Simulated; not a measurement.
# CSSiOH5, a composed functional: a self-consistent calculation at fixed positions

Program: an electronic-structure code (development build), plane waves with its own PAW datasets. The system is an isolated atom, molecule or cluster in a periodic box.

## Input

Lengths are in Å, energies in eV and positions fractional. Keys for the starting density, mixing and convergence are left out.

```yaml
crystal:
  lattice:
    - [12.693423, 0.0, 0.0]
    - [0.0, 11.832129, 0.0]
    - [0.0, 0.0, 11.917769]
  atoms:
    - { symbol: C, position: [0.391019097, 0.543680535, 0.562982376], spin: 0.0 }
    - { symbol: S, position: [0.492328449, 0.640022593, 0.517067409], spin: 0.0 }
    - { symbol: Si, position: [0.602810692, 0.510489631, 0.463093573], spin: 1.0 }
    - { symbol: O, position: [0.629477391, 0.420127336, 0.57671357], spin: 0.0 }
    - { symbol: H, position: [0.418582617, 0.495344697, 0.628886637], spin: 0.0 }
    - { symbol: H, position: [0.323868597, 0.591788242, 0.584611972], spin: 0.0 }
    - { symbol: H, position: [0.368821199, 0.48932129, 0.494752495], spin: 0.0 }
    - { symbol: H, position: [0.562016947, 0.452156613, 0.371113363], spin: 0.0 }
    - { symbol: H, position: [0.676131403, 0.359977407, 0.544936717], spin: 0.0 }
kpoints:
  mp_grid: { grid: [1, 1, 1], shift: [0, 0, 0] }
magnetization:
  spin_polarized: true
scf:
  occupations: { method: gaussian, width: 0.1579 }
hamiltonian:
  pseudopotentials: { kind: paw }
  xc:
    exchange: pbe
    correlation: pbe
    exx: { coeff: 0.455, omega: 0.333 }
basis:
  ecutwfc: 420
```

## Result

- Free energy: -2436.9565 eV per cell, -270.7729 eV per atom (its zero depends on the PAW datasets)
- Valence electrons: 25
- k-points at the start of the run: 1
- Spin: collinear
- Total spin moment of the cell: about 1.0 μB

Electrons near each atom are the smooth valence density's integral over a sphere (radii in Å: C 1.06, S 1.32, Si 1.40, O 0.95, H 0.66). The spheres may overlap, only waves up to 11 Å⁻¹ are summed, and the values aren't ionic charges. The spin moments are the program's own, from other spheres that don't overlap.

| Atom | Electrons | Spin moment, μB |
|---|---|---|
| C 1 | 4.64 | 0.01 |
| S 2 | 5.59 | 0.02 |
| Si 3 | 4.04 | 0.05 |
| O 4 | 5.87 | 0.04 |
| H 5 | 0.96 | 0.00 |
| H 6 | 0.92 | 0.00 |
| H 7 | 0.90 | 0.00 |
| H 8 | 0.78 | 0.03 |
| H 9 | 0.97 | 0.00 |

Long-wave Fourier components of the smooth valence density, as its integral over the cell times exp(-iG·r), in electrons:

| h k l | d, Å | Re | Im |
|---|---|---|---|
| 1 0 0 | 12.693 | -19.1 | 3.00 |
| 0 0 1 | 11.918 | -22.0 | 4.80 |
| 0 1 0 | 11.832 | -20.4 | 2.39 |
| 1 0 1 | 8.688 | 17.0 | -5.81 |
| 1 0 -1 | 8.688 | 16.8 | 0.71 |
| 1 1 0 | 8.655 | 19.2 | -5.26 |
| 1 -1 0 | 8.655 | 11.6 | 0.51 |
| 0 1 1 | 8.397 | 18.2 | -6.40 |
| 0 1 -1 | 8.397 | 17.6 | 1.53 |
| 1 1 1 | 7.003 | -17.1 | 9.04 |
| 1 1 -1 | 7.003 | -16.5 | 0.70 |
| 1 -1 1 | 7.003 | -10.4 | 0.31 |
| 1 -1 -1 | 7.003 | -9.92 | -2.01 |
| 2 0 0 | 6.347 | 6.36 | -3.50 |

This state isn't known to be the ground state.
